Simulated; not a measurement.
# S2Ta, PBE: a self-consistent calculation at fixed positions

Program: an electronic-structure code (development build), plane waves with its own PAW datasets. The cell is a known structure type with other elements put in, at an estimated volume. It was generated, and needn't be a real material.

## Input

Lengths are in Å, energies in eV and positions fractional. Keys for the starting density, mixing and convergence are left out.

```yaml
crystal:
  lattice:
    - [3.251522, 0.0, 0.0]
    - [-1.625761, 2.815901, 0.0]
    - [0.0, -1.877264, 6.057774]
  atoms:
    - { symbol: S, position: [0.25, 0.5, 0.75] }
    - { symbol: S, position: [0.75, 0.5, 0.25] }
    - { symbol: Ta, position: [0.0, 0.0, 0.0] }
kpoints:
  mp_grid: { grid: [6, 7, 3], shift: [0.5, 0.0, 0.0] }
magnetization:
  spin_polarized: false
scf:
  occupations: { method: fermi_dirac }
  lower_state_search: "off"
hamiltonian:
  pseudopotentials: { kind: paw }
  xc: pbe
basis:
  ecutwfc: 420
```

## Result

- Free energy: -11739.2904 eV per cell, -3913.0968 eV per atom (its zero depends on the PAW datasets)
- Energy extrapolated to zero smearing: -11739.2675 eV per cell
- Valence electrons: 25
- k-points at the start of the run: 63
- Spin: not polarised

Electrons near each atom are the smooth valence density's integral over a sphere (radii in Å: S 1.32, Ta 1.40). The spheres may overlap, only waves up to 11 Å⁻¹ are summed, and the values aren't ionic charges.

| Atom | Electrons |
|---|---|
| S 1 | 5.57 |
| S 2 | 5.57 |
| Ta 3 | 11.55 |

Long-wave Fourier components of the smooth valence density, as its integral over the cell times exp(-iG·r), in electrons:

| h k l | d, Å | Re | Im |
|---|---|---|---|
| 0 0 1 | 6.058 | 10.7 | 0.00 |
| 0 0 2 | 3.029 | 1.25 | 0.00 |
| 1 0 0 | 2.783 | 5.97 | 0.00 |
| 1 -1 0 | 2.783 | 5.97 | 0.00 |
| 0 1 -1 | 2.783 | 5.97 | 0.00 |
| 0 1 0 | 2.690 | 1.42 | 0.00 |
| 1 0 -1 | 2.690 | 1.43 | 0.00 |
| 1 -1 1 | 2.690 | 1.42 | 0.00 |
| 0 1 -2 | 2.393 | 7.98 | 0.00 |
| 1 0 1 | 2.393 | 7.96 | 0.00 |
| 1 -1 -1 | 2.393 | 7.96 | 0.00 |
| 0 1 1 | 2.226 | 4.12 | 0.00 |
| 1 0 -2 | 2.226 | 4.12 | 0.00 |
| 1 -1 2 | 2.226 | 4.12 | 0.00 |

This state isn't known to be the ground state.
